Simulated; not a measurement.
# F6ReK2, PBE: a self-consistent calculation at fixed positions

Program: an electronic-structure code (development build), plane waves with its own PAW datasets. The cell is strained, with displaced atoms. It was generated, and needn't be a real material.

## Input

Lengths are in Å, energies in eV and positions fractional. Keys for the starting density, mixing and convergence are left out.

```yaml
crystal:
  lattice:
    - [3.019022, 5.225956, 0.016029]
    - [-3.035054, 5.235212, 0.049933]
    - [-0.026592, 0.029869, 4.754697]
  atoms:
    - { symbol: F, position: [0.133017, 0.704096, 0.754696] }
    - { symbol: F, position: [0.16455, 0.140366, 0.815052] }
    - { symbol: F, position: [0.683929, 0.104758, 0.772178] }
    - { symbol: F, position: [0.833105, 0.33345, 0.203839] }
    - { symbol: F, position: [0.338744, 0.808952, 0.24721] }
    - { symbol: F, position: [0.835885, 0.83608, 0.220886] }
    - { symbol: Re, position: [0.001196, 0.99165, 0.012099] }
    - { symbol: K, position: [0.355855, 0.320047, 0.280367] }
    - { symbol: K, position: [0.642579, 0.676766, 0.719492] }
kpoints:
  mp_grid: { grid: [4, 4, 4], shift: [0.0, 0.0, 0.5] }
magnetization:
  spin_polarized: false
scf:
  occupations: { method: fermi_dirac }
  lower_state_search: "off"
hamiltonian:
  pseudopotentials: { kind: paw }
  xc: pbe
basis:
  ecutwfc: 420
```

## Result

- Free energy: -18798.1233 eV per cell, -2088.6804 eV per atom (its zero depends on the PAW datasets)
- Energy extrapolated to zero smearing: -18797.9301 eV per cell
- Valence electrons: 75
- k-points at the start of the run: 32
- Spin: not polarised

Electrons near each atom are the smooth valence density's integral over a sphere (radii in Å: F 0.96, Re 1.40, K 1.40). The spheres may overlap, only waves up to 11 Å⁻¹ are summed, and the values aren't ionic charges.

| Atom | Electrons |
|---|---|
| F 1 | 6.71 |
| F 2 | 6.76 |
| F 3 | 6.70 |
| F 4 | 6.69 |
| F 5 | 6.68 |
| F 6 | 6.72 |
| Re 7 | 14.05 |
| K 8 | 7.79 |
| K 9 | 7.80 |

Long-wave Fourier components of the smooth valence density, as the integral over the cell of the density times exp(-iG·r), in electrons:

| h k l | d, Å | Re | Im |
|---|---|---|---|
| 0 1 0 | 5.246 | 15.5 | 3.87 |
| 1 0 0 | 5.233 | 11.2 | 1.16 |
| 1 1 0 | 5.230 | 12.5 | 1.08 |
| 0 0 1 | 4.754 | 15.3 | -1.11 |
| 0 1 1 | 3.551 | 9.60 | 1.19 |
| 1 1 1 | 3.540 | 10.1 | -3.00 |
| 1 0 -1 | 3.525 | 13.2 | -0.09 |
| 1 0 1 | 3.513 | 12.5 | 1.77 |
| 1 1 -1 | 3.496 | 10.0 | 0.13 |
| 0 1 -1 | 3.495 | 14.3 | -5.40 |
| 1 -1 0 | 3.027 | 8.19 | -0.09 |
| 1 2 0 | 3.025 | 6.43 | 5.80 |
| 2 1 0 | 3.018 | 7.13 | -0.67 |
| 0 2 0 | 2.623 | -11.1 | 0.27 |

This state isn't known to be the ground state.
